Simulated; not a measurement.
# PdNiF2, PBE: a self-consistent calculation at fixed positions

Program: an electronic-structure code (development build), plane waves with its own PAW datasets. The cell is a known structure type with other elements put in, then strained and with its atoms displaced. It was generated, and needn't be a real material.

## Input

Lengths are in Å, energies in eV and positions fractional. Keys for the starting density, mixing and convergence are left out.

```yaml
crystal:
  lattice:
    - [1.543381, 2.634339, 0.020575]
    - [-1.503897, 2.611543, 0.042396]
    - [-0.058873, -1.672464, 6.199441]
  atoms:
    - { symbol: Pd, position: [0.009823, 0.977465, 0.970077] }
    - { symbol: Ni, position: [0.47893, 0.590896, 0.507014] }
    - { symbol: F, position: [0.09698, 0.221622, 0.372742] }
    - { symbol: F, position: [0.916946, 0.781579, 0.67525] }
kpoints:
  mp_grid: { grid: [7, 7, 3], shift: [0.5, 0.0, 0.0] }
magnetization:
  spin_polarized: false
scf:
  occupations: { method: fermi_dirac }
  lower_state_search: "off"
hamiltonian:
  pseudopotentials: { kind: paw }
  xc: pbe
basis:
  ecutwfc: 420
```

## Result

- Free energy: -14425.1566 eV per cell, -3606.2891 eV per atom (its zero depends on the PAW datasets)
- Energy extrapolated to zero smearing: -14425.0743 eV per cell
- Valence electrons: 50
- k-points at the start of the run: 74
- Spin: not polarised

Electrons near each atom are the smooth valence density's integral over a sphere (radii in Å: Pd 1.40, Ni 1.38, F 0.96). The spheres may overlap, only waves up to 11 Å⁻¹ are summed, and the values aren't ionic charges.

| Atom | Electrons |
|---|---|
| Pd 1 | 17.28 |
| Ni 2 | 18.36 |
| F 3 | 6.75 |
| F 4 | 6.86 |

Long-wave Fourier components of the smooth valence density, as its integral over the cell times exp(-iG·r), in electrons:

| h k l | d, Å | Re | Im |
|---|---|---|---|
| 0 0 1 | 6.219 | -8.30 | 4.87 |
| 0 0 2 | 3.109 | 21.6 | 4.31 |
| 1 0 0 | 2.626 | 6.07 | -2.68 |
| 0 1 0 | 2.601 | 1.33 | 8.22 |
| 1 1 -1 | 2.588 | 7.99 | 4.69 |
| 1 0 -1 | 2.551 | 21.5 | -0.33 |
| 1 1 0 | 2.541 | 17.7 | -4.33 |
| 0 1 -1 | 2.504 | 27.0 | -5.71 |
| 0 1 1 | 2.307 | 10.0 | -2.51 |
| 1 0 1 | 2.305 | 12.4 | 3.81 |
| 1 1 -2 | 2.262 | 12.7 | -8.22 |
| 1 1 1 | 2.170 | -6.49 | 8.45 |
| 1 0 -2 | 2.162 | -9.93 | -7.72 |
| 0 1 -2 | 2.118 | -9.88 | 0.83 |

This state isn't known to be the ground state.
